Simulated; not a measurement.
# TiPF6, revPBE with spin-orbit coupling: a self-consistent calculation at fixed positions

Program: an electronic-structure code (development build), plane waves with its own PAW datasets. The cell is a known structure type with other elements put in, at an estimated volume. It was generated, and needn't be a real material.

## Input

Lengths are in Å, energies in eV and positions fractional. Keys for the starting density, mixing and convergence are left out.

```yaml
crystal:
  lattice:
    - [2.48755094, 4.30856097, 0.0]
    - [-2.48755094, 4.30856097, 0.0]
    - [-2.48755094, 1.43618334, 4.4096735]
  atoms:
    - { symbol: Ti, position: [0.0, 0.0, 0.0], spin: 1, spin_axis: [-0.47268, 0.2729, 0.83791] }
    - { symbol: P, position: [0.5, 0.0, 0.5] }
    - { symbol: F, position: [0.239, 0.859, 0.76] }
    - { symbol: F, position: [0.902, 0.479, 0.76] }
    - { symbol: F, position: [0.619, 0.142, 0.76] }
    - { symbol: F, position: [0.761, 0.141, 0.24] }
    - { symbol: F, position: [0.098, 0.521, 0.24] }
    - { symbol: F, position: [0.381, 0.858, 0.24] }
kpoints:
  mp_grid: { grid: [5, 5, 4], shift: [0.0, 0.5, 0.5] }
magnetization:
  noncollinear: true
  spin_orbit: true
scf:
  occupations: { method: fermi_dirac }
hamiltonian:
  pseudopotentials: { kind: paw_fr }
  xc: revpbe
basis:
  ecutwfc: 420
```

## Result

- Free energy: -8122.2159 eV per cell, -1015.2770 eV per atom (its zero depends on the PAW datasets)
- Energy extrapolated to zero smearing: -8122.1584 eV per cell
- Valence electrons: 59
- k-points at the start of the run: 50
- Spin: spinor wavefunctions
- Total spin moment of the cell: about (-0.5, 0.3, 0.8) μB

Electrons near each atom are the smooth valence density's integral over a sphere (radii in Å: Ti 1.40, P 1.39, F 0.96). The spheres may overlap, only waves up to 11 Å⁻¹ are summed, and the values aren't ionic charges. The spin moments are the program's own, under a smooth weight round each atom that overlaps its neighbours', so an atom can show some of a neighbour's spin and they needn't add up to the total.

| Atom | Electrons | Spin moment (x, y, z), μB |
|---|---|---|
| Ti 1 | 12.54 | -0.31, 0.18, 0.55 |
| P 2 | 4.46 | -0.06, 0.04, 0.11 |
| F 3 | 6.76 | -0.03, 0.02, 0.06 |
| F 4 | 6.76 | -0.03, 0.02, 0.06 |
| F 5 | 6.76 | -0.03, 0.02, 0.06 |
| F 6 | 6.76 | -0.03, 0.02, 0.06 |
| F 7 | 6.76 | -0.03, 0.02, 0.06 |
| F 8 | 6.76 | -0.03, 0.02, 0.06 |

Long-wave Fourier components of the smooth valence density, as its integral over the cell times exp(-iG·r), in electrons:

| h k l | d, Å | Re | Im |
|---|---|---|---|
| 0 0 1 | 4.410 | 8.68 | 0.00 |
| 0 1 1 | 4.097 | 8.09 | 0.00 |
| 1 0 0 | 4.097 | 8.09 | 0.00 |
| 1 1 0 | 4.097 | 8.09 | 0.00 |
| 0 1 0 | 3.610 | 13.4 | 0.00 |
| 1 0 -1 | 3.610 | 13.4 | 0.00 |
| 1 1 1 | 3.610 | 13.4 | 0.00 |
| 1 1 -1 | 2.623 | 5.06 | 0.00 |
| 0 1 2 | 2.623 | 5.06 | 0.00 |
| 1 0 1 | 2.623 | 5.06 | 0.00 |
| 1 -1 -1 | 2.488 | -7.00 | 0.00 |
| 1 2 1 | 2.487 | -7.00 | 0.00 |
| 2 1 0 | 2.487 | -7.00 | 0.00 |
| 0 1 -1 | 2.255 | 3.92 | 0.00 |

This state isn't known to be the ground state.
